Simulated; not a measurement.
# Ge6ZrCo6Be2Sn, r2SCAN: a self-consistent calculation at fixed positions

Program: an electronic-structure code (development build), plane waves with its own PAW datasets. The cell is a stack of two films. It was generated, and needn't be a real material.

## Input

Lengths are in Å, energies in eV and positions fractional. Keys for the starting density, mixing and convergence are left out.

```yaml
crystal:
  lattice:
    - [4.65413, 0.020663, 0.022156]
    - [2.309169, -4.033332, 0.018006]
    - [0.062744, -0.022656, 13.034942]
  atoms:
    - { symbol: Ge, position: [0.901884, 0.745598, 0.660873] }
    - { symbol: Ge, position: [0.287169, 0.083326, 0.652944] }
    - { symbol: Ge, position: [0.548868, 0.456401, 0.138943] }
    - { symbol: Ge, position: [0.594813, 0.453411, 0.393572] }
    - { symbol: Zr, position: [0.628953, 0.414171, 0.651998] }
    - { symbol: Co, position: [0.094415, 0.915808, 0.098756] }
    - { symbol: Co, position: [0.56993, 0.956645, 0.083139] }
    - { symbol: Co, position: [0.081279, 0.419066, 0.106079] }
    - { symbol: Co, position: [0.141061, 0.375205, 0.449285] }
    - { symbol: Co, position: [0.573285, 0.899922, 0.464114] }
    - { symbol: Co, position: [0.073426, 0.941872, 0.475596] }
    - { symbol: Ge, position: [0.902677, 0.760048, 0.276593] }
    - { symbol: Ge, position: [0.242798, 0.074442, 0.28562] }
    - { symbol: Be, position: [0.266029, 0.387223, 0.781907] }
    - { symbol: Be, position: [0.868552, 0.060697, 0.882595] }
    - { symbol: Sn, position: [0.234801, 0.421076, 0.928913] }
kpoints:
  mp_grid: { grid: [5, 5, 2], shift: [0.5, 0.5, 0.0] }
magnetization:
  spin_polarized: false
scf:
  occupations: { method: gaussian, width: 0.0885 }
  lower_state_search: "off"
hamiltonian:
  pseudopotentials: { kind: paw }
  xc: r2scan
basis:
  ecutwfc: 500
```

## Result

- Free energy: -67015.6935 eV per cell, -4188.4808 eV per atom (its zero depends on the PAW datasets)
- Energy extrapolated to zero smearing: -67015.6486 eV per cell
- Valence electrons: 216
- k-points at the start of the run: 26
- Spin: not polarised

Electrons near each atom are the smooth valence density's integral over a sphere (radii in Å: Ge 1.40, Zr 1.40, Co 1.39, Be 1.31, Sn 1.40). The spheres may overlap, only waves up to 11 Å⁻¹ are summed, and the values aren't ionic charges.

| Atom | Electrons |
|---|---|
| Ge 1 | 13.29 |
| Ge 2 | 13.31 |
| Ge 3 | 13.32 |
| Ge 4 | 13.22 |
| Zr 5 | 10.29 |
| Co 6 | 17.10 |
| Co 7 | 16.93 |
| Co 8 | 17.31 |
| Co 9 | 17.18 |
| Co 10 | 17.17 |
| Co 11 | 17.00 |
| Ge 12 | 12.93 |
| Ge 13 | 12.97 |
| Be 14 | 2.66 |
| Be 15 | 1.30 |
| Sn 16 | 12.58 |

Long-wave Fourier components of the smooth valence density, as its integral over the cell times exp(-iG·r), in electrons:

| h k l | d, Å | Re | Im |
|---|---|---|---|
| 0 0 1 | 13.034 | -22.5 | -44.5 |
| 0 0 2 | 6.517 | 29.3 | -34.8 |
| 0 0 3 | 4.345 | -3.95 | -50.1 |
| 1 0 0 | 4.049 | 12.8 | -24.3 |
| 0 1 0 | 4.043 | 11.4 | 3.10 |
| 1 1 0 | 4.018 | -29.1 | 3.13 |
| 1 0 1 | 3.874 | -3.96 | -10.2 |
| 0 1 1 | 3.866 | -8.11 | -10.1 |
| 1 0 -1 | 3.860 | 2.57 | -2.83 |
| 0 1 -1 | 3.858 | -16.6 | -0.07 |
| 1 1 1 | 3.851 | -5.08 | 15.2 |
| 1 1 -1 | 3.829 | 7.40 | 15.7 |
| 1 0 2 | 3.450 | 2.75 | -14.4 |
| 0 1 2 | 3.441 | 14.4 | -15.1 |

This state isn't known to be the ground state.
